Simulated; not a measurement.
# Ce2Sn2Au2, r2SCAN: a self-consistent calculation at fixed positions

Program: an electronic-structure code (development build), plane waves with its own PAW datasets. The cell matches entry 7209380 of the Crystallography Open Database, at 0.993 times its volume per atom.

## Input

Lengths are in Å, energies in eV and positions fractional. Keys for the starting density, mixing and convergence are left out.

```yaml
crystal:
  lattice:
    - [2.358217, 4.084549, 0.0]
    - [-2.358217, 4.084549, 0.0]
    - [0.0, 0.0, 7.698753]
  atoms:
    - { symbol: Ce, position: [0.0, 0.0, 0.02326] }
    - { symbol: Ce, position: [0.0, 0.0, 0.52326] }
    - { symbol: Sn, position: [0.6667, 0.6666, 0.8014] }
    - { symbol: Sn, position: [0.3334, 0.3333, 0.3014] }
    - { symbol: Au, position: [0.6667, 0.6666, 0.22] }
    - { symbol: Au, position: [0.3334, 0.3333, 0.72] }
kpoints:
  mp_grid: { grid: [5, 5, 3], shift: [0.0, 0.0, 0.5] }
magnetization:
  spin_polarized: false
scf:
  occupations: { method: fermi_dirac }
  lower_state_search: standard
hamiltonian:
  pseudopotentials: { kind: paw }
  xc: r2scan
basis:
  ecutwfc: 500
```

## Result

- Free energy: -51588.3217 eV per cell, -8598.0536 eV per atom (its zero depends on the PAW datasets)
- Energy extrapolated to zero smearing: -51588.0764 eV per cell
- Valence electrons: 90
- k-points at the start of the run: 24
- Spin: not polarised

Electrons near each atom are the smooth valence density's integral over a sphere (radii in Å: Ce 1.40, Sn 1.40, Au 1.40). The spheres may overlap, only waves up to 11 Å⁻¹ are summed, and the values aren't ionic charges.

| Atom | Electrons |
|---|---|
| Ce 1 | 9.29 |
| Ce 2 | 9.29 |
| Sn 3 | 12.41 |
| Sn 4 | 12.41 |
| Au 5 | 17.96 |
| Au 6 | 17.96 |

Long-wave Fourier components of the smooth valence density, as its integral over the cell times exp(-iG·r), in electrons:

| h k l | d, Å | Re | Im |
|---|---|---|---|
| 0 1 0 | 4.085 | -11.1 | -0.01 |
| 1 0 0 | 4.085 | -11.1 | 0.01 |
| 1 1 0 | 4.085 | -11.1 | 0.00 |
| 0 0 2 | 3.849 | -29.5 | -2.22 |
| 0 1 1 | 3.608 | 7.50 | 9.62 |
| 0 1 -1 | 3.608 | -7.50 | 9.62 |
| 1 0 1 | 3.608 | 7.50 | 9.62 |
| 1 0 -1 | 3.608 | -7.50 | 9.62 |
| 1 1 1 | 3.608 | -7.50 | -9.62 |
| 1 1 -1 | 3.608 | 7.50 | -9.62 |
| 0 1 2 | 2.801 | 23.9 | -2.91 |
| 0 1 -2 | 2.801 | 23.9 | 2.92 |
| 1 0 2 | 2.801 | 23.9 | -2.92 |
| 1 0 -2 | 2.801 | 23.9 | 2.91 |

This state isn't known to be the ground state.
